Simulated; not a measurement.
# Li4Fe2Si2F8, r2SCAN: a self-consistent calculation at fixed positions

Program: an electronic-structure code (development build), plane waves with its own PAW datasets. The cell is a known structure type with other elements put in, at an estimated volume. It was generated, and needn't be a real material.

## Input

Lengths are in Å, energies in eV and positions fractional. Keys for the starting density, mixing and convergence are left out.

```yaml
crystal:
  lattice:
    - [6.510786, 0.0, 0.0]
    - [0.0, 5.550157, 0.0]
    - [0.0, 0.0, 5.156788]
  atoms:
    - { symbol: Li, position: [0.24615, 0.33081, 0.00692] }
    - { symbol: Li, position: [0.25385, 0.66919, 0.50692] }
    - { symbol: Li, position: [0.75385, 0.33081, 0.00692] }
    - { symbol: Li, position: [0.74615, 0.66919, 0.50692] }
    - { symbol: Fe, position: [0.5, 0.82806, 0.99801] }
    - { symbol: Fe, position: [0.0, 0.17194, 0.49801] }
    - { symbol: Si, position: [0.0, 0.83175, 0.00943] }
    - { symbol: Si, position: [0.5, 0.16825, 0.50943] }
    - { symbol: F, position: [0.21837, 0.68523, 0.89528] }
    - { symbol: F, position: [0.28163, 0.31477, 0.39528] }
    - { symbol: F, position: [0.78163, 0.68523, 0.89528] }
    - { symbol: F, position: [0.71837, 0.31477, 0.39528] }
    - { symbol: F, position: [0.0, 0.12537, 0.92156] }
    - { symbol: F, position: [0.5, 0.87463, 0.42156] }
    - { symbol: F, position: [0.5, 0.17326, 0.84733] }
    - { symbol: F, position: [0.0, 0.82674, 0.34733] }
kpoints:
  mp_grid: { grid: [3, 3, 4], shift: [0.0, 0.5, 0.0] }
magnetization:
  spin_polarized: false
scf:
  occupations: { method: fermi_dirac }
  lower_state_search: "off"
hamiltonian:
  pseudopotentials: { kind: paw }
  xc: r2scan
basis:
  ecutwfc: 500
```

## Result

- Free energy: -17541.4924 eV per cell, -1096.3433 eV per atom (its zero depends on the PAW datasets)
- Energy extrapolated to zero smearing: -17541.2823 eV per cell
- Valence electrons: 108
- k-points at the start of the run: 12
- Spin: not polarised

Electrons near each atom are the smooth valence density's integral over a sphere (radii in Å: Li 1.40, Fe 1.40, Si 1.40, F 0.96). The spheres may overlap, only waves up to 11 Å⁻¹ are summed, and the values aren't ionic charges.

| Atom | Electrons |
|---|---|
| Li 1 | 3.08 |
| Li 2 | 3.08 |
| Li 3 | 3.08 |
| Li 4 | 3.08 |
| Fe 5 | 15.58 |
| Fe 6 | 15.58 |
| Si 7 | 5.64 |
| Si 8 | 5.64 |
| F 9 | 6.81 |
| F 10 | 6.81 |
| F 11 | 6.81 |
| F 12 | 6.81 |
| F 13 | 6.82 |
| F 14 | 6.82 |
| F 15 | 6.82 |
| F 16 | 6.82 |

Long-wave Fourier components of the smooth valence density, as its integral over the cell times exp(-iG·r), in electrons:

| h k l | d, Å | Re | Im |
|---|---|---|---|
| 0 1 0 | 5.550 | 16.2 | 0.00 |
| 1 1 0 | 4.224 | 0.00 | -13.9 |
| 1 -1 0 | 4.224 | 0.00 | 13.9 |
| 1 0 1 | 4.042 | -15.2 | -1.77 |
| 1 0 -1 | 4.042 | -15.2 | 1.77 |
| 0 1 1 | 3.778 | -1.20 | 21.9 |
| 0 1 -1 | 3.778 | 1.20 | 21.9 |
| 1 1 1 | 3.268 | -7.74 | -1.75 |
| 1 1 -1 | 3.268 | -7.74 | 1.75 |
| 1 -1 1 | 3.268 | -7.74 | -1.75 |
| 1 -1 -1 | 3.268 | -7.74 | 1.75 |
| 2 0 0 | 3.255 | 20.7 | 0.00 |
| 2 1 0 | 2.808 | 34.2 | 0.00 |
| 2 -1 0 | 2.808 | 34.2 | 0.00 |

This state isn't known to be the ground state.
